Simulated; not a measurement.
# O9BaTa2I2, r2SCAN: a self-consistent calculation at fixed positions

Program: an electronic-structure code (development build), plane waves with its own PAW datasets. The cell is a known structure type with other elements put in, then strained and with its atoms displaced. It was generated, and needn't be a real material.

## Input

Lengths are in Å, energies in eV and positions fractional. Keys for the starting density, mixing and convergence are left out.

```yaml
crystal:
  lattice:
    - [0.091069, 4.220543, 0.100576]
    - [4.102275, 0.091069, 0.056315]
    - [1.913188, 1.828109, -13.141023]
  atoms:
    - { symbol: O, position: [0.334436, 0.339957, 0.316547] }
    - { symbol: O, position: [0.666906, 0.65923, 0.683444] }
    - { symbol: Ba, position: [0.993386, 0.013534, 0.997969] }
    - { symbol: Ta, position: [0.412805, 0.40913, 0.178926] }
    - { symbol: Ta, position: [0.575845, 0.581033, 0.822563] }
    - { symbol: O, position: [0.495924, 0.491758, 0.003452] }
    - { symbol: O, position: [0.766147, 0.245793, 0.502044] }
    - { symbol: O, position: [0.244887, 0.735738, 0.497875] }
    - { symbol: O, position: [0.936256, 0.429933, 0.154606] }
    - { symbol: O, position: [0.413537, 0.906207, 0.156156] }
    - { symbol: O, position: [0.092797, 0.565618, 0.838156] }
    - { symbol: O, position: [0.583048, 0.068651, 0.841484] }
    - { symbol: I, position: [0.195161, 0.199983, 0.591013] }
    - { symbol: I, position: [0.809694, 0.804536, 0.399376] }
kpoints:
  mp_grid: { grid: [4, 5, 2], shift: [0.0, 0.0, 0.0] }
magnetization:
  spin_polarized: false
scf:
  occupations: { method: gaussian, width: 0.0961 }
  lower_state_search: "off"
hamiltonian:
  pseudopotentials: { kind: paw }
  xc: r2scan
basis:
  ecutwfc: 500
```

## Result

- Free energy: -46025.2779 eV per cell, -3287.5198 eV per atom (its zero depends on the PAW datasets)
- Energy extrapolated to zero smearing: -46025.2534 eV per cell
- Valence electrons: 124
- k-points at the start of the run: 22
- Spin: not polarised

Electrons near each atom are the smooth valence density's integral over a sphere (radii in Å: O 0.95, Ba 1.40, Ta 1.40, I 1.40). The spheres may overlap, only waves up to 11 Å⁻¹ are summed, and the values aren't ionic charges.

| Atom | Electrons |
|---|---|
| O 1 | 5.67 |
| O 2 | 5.64 |
| Ba 3 | 7.35 |
| Ta 4 | 11.45 |
| Ta 5 | 11.41 |
| O 6 | 5.60 |
| O 7 | 5.41 |
| O 8 | 5.40 |
| O 9 | 5.68 |
| O 10 | 5.72 |
| O 11 | 5.69 |
| O 12 | 5.72 |
| I 13 | 14.66 |
| I 14 | 14.66 |

Long-wave Fourier components of the smooth valence density, as its integral over the cell times exp(-iG·r), in electrons:

| h k l | d, Å | Re | Im |
|---|---|---|---|
| 0 0 1 | 13.204 | -4.50 | -0.69 |
| 0 0 2 | 6.602 | 4.99 | 0.45 |
| 0 0 3 | 4.402 | -21.5 | -0.39 |
| 1 0 0 | 4.192 | -10.4 | -1.52 |
| 1 0 1 | 4.131 | -15.1 | -0.91 |
| 0 1 0 | 4.066 | -12.7 | -0.69 |
| 0 1 1 | 4.034 | -12.2 | -0.32 |
| 1 0 -1 | 3.873 | -8.48 | 0.67 |
| 0 1 -1 | 3.753 | -8.11 | 0.12 |
| 1 0 2 | 3.732 | -4.96 | -0.41 |
| 0 1 2 | 3.679 | -5.70 | -0.99 |
| 1 0 -2 | 3.373 | 31.6 | -0.26 |
| 0 0 4 | 3.301 | -14.8 | -2.80 |
| 0 1 -2 | 3.280 | 30.3 | -2.70 |

This state isn't known to be the ground state.
